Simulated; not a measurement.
# Br6Au2Rb2Cl, PBE: a self-consistent calculation at fixed positions

Program: an electronic-structure code (development build), plane waves with its own PAW datasets. The cell is a crystal's, with a point defect. It was generated, and needn't be a real material.

## Input

Lengths are in Å, energies in eV and positions fractional. Keys for the starting density, mixing and convergence are left out.

```yaml
crystal:
  lattice:
    - [-0.074832, 7.445659, -0.076558]
    - [3.282976, -3.813663, 5.643618]
    - [5.379204, 3.725637, -5.604529]
  atoms:
    - { symbol: Br, position: [0.277385, 0.218765, 0.606782] }
    - { symbol: Br, position: [0.655378, 0.745099, 0.356989] }
    - { symbol: Au, position: [0.989993, 0.014764, 0.012715] }
    - { symbol: Rb, position: [0.764922, 0.319708, 0.777355] }
    - { symbol: Rb, position: [0.237355, 0.708662, 0.256556] }
    - { symbol: Au, position: [0.476349, 0.497108, 0.492005] }
    - { symbol: Br, position: [0.302089, 0.229738, 0.140923] }
    - { symbol: Br, position: [0.193138, 0.75701, 0.851481] }
    - { symbol: Br, position: [0.74285, 0.745998, 0.82214] }
    - { symbol: Br, position: [0.794025, 0.25292, 0.153359] }
    - { symbol: Cl, position: [0.63309, 0.416819, 0.189442] }
kpoints:
  mp_grid: { grid: [3, 3, 3], shift: [0.5, 0.5, 0.0] }
magnetization:
  spin_polarized: true
scf:
  occupations: { method: fermi_dirac }
hamiltonian:
  pseudopotentials: { kind: paw }
  xc: pbe
total_charge: 1
basis:
  ecutwfc: 420
```

## Result

- Free energy: -50616.4632 eV per cell, -4601.4967 eV per atom (its zero depends on the PAW datasets)
- Energy extrapolated to zero smearing: -50616.4254 eV per cell
- Valence electrons: 104
- k-points at the start of the run: 14
- Spin: collinear, with every site's spin moment under 0.01 μB

Electrons near each atom are the smooth valence density's integral over a sphere (radii in Å: Br 1.40, Au 1.40, Rb 1.40, Cl 1.28). The spheres may overlap, only waves up to 11 Å⁻¹ are summed, and the values aren't ionic charges.

| Atom | Electrons |
|---|---|
| Br 1 | 6.31 |
| Br 2 | 6.56 |
| Au 3 | 17.87 |
| Rb 4 | 7.45 |
| Rb 5 | 7.42 |
| Au 6 | 18.37 |
| Br 7 | 6.27 |
| Br 8 | 6.00 |
| Br 9 | 6.09 |
| Br 10 | 6.50 |
| Cl 11 | 6.84 |

Long-wave Fourier components of the smooth valence density, as its integral over the cell times exp(-iG·r), in electrons:

| h k l | d, Å | Re | Im |
|---|---|---|---|
| 0 0 1 | 7.476 | 8.34 | -8.03 |
| 1 -1 1 | 6.255 | -4.91 | -6.33 |
| 0 1 0 | 6.233 | -8.31 | -4.07 |
| 1 0 0 | 6.138 | -5.18 | 2.19 |
| 1 -1 0 | 5.669 | 30.2 | -4.08 |
| 0 1 -1 | 5.590 | 30.2 | -6.73 |
| 1 0 1 | 5.537 | 30.8 | 13.2 |
| 0 1 1 | 4.254 | 26.9 | -0.22 |
| 1 -1 2 | 4.234 | 32.5 | 3.18 |
| 1 0 -1 | 4.216 | 33.7 | 0.84 |
| 1 -2 1 | 3.780 | 32.7 | 2.71 |
| 0 0 2 | 3.738 | 8.08 | -2.13 |
| 2 -1 1 | 3.722 | 32.6 | 9.18 |
| 1 -1 -1 | 3.715 | -7.91 | -1.40 |

This state isn't known to be the ground state.
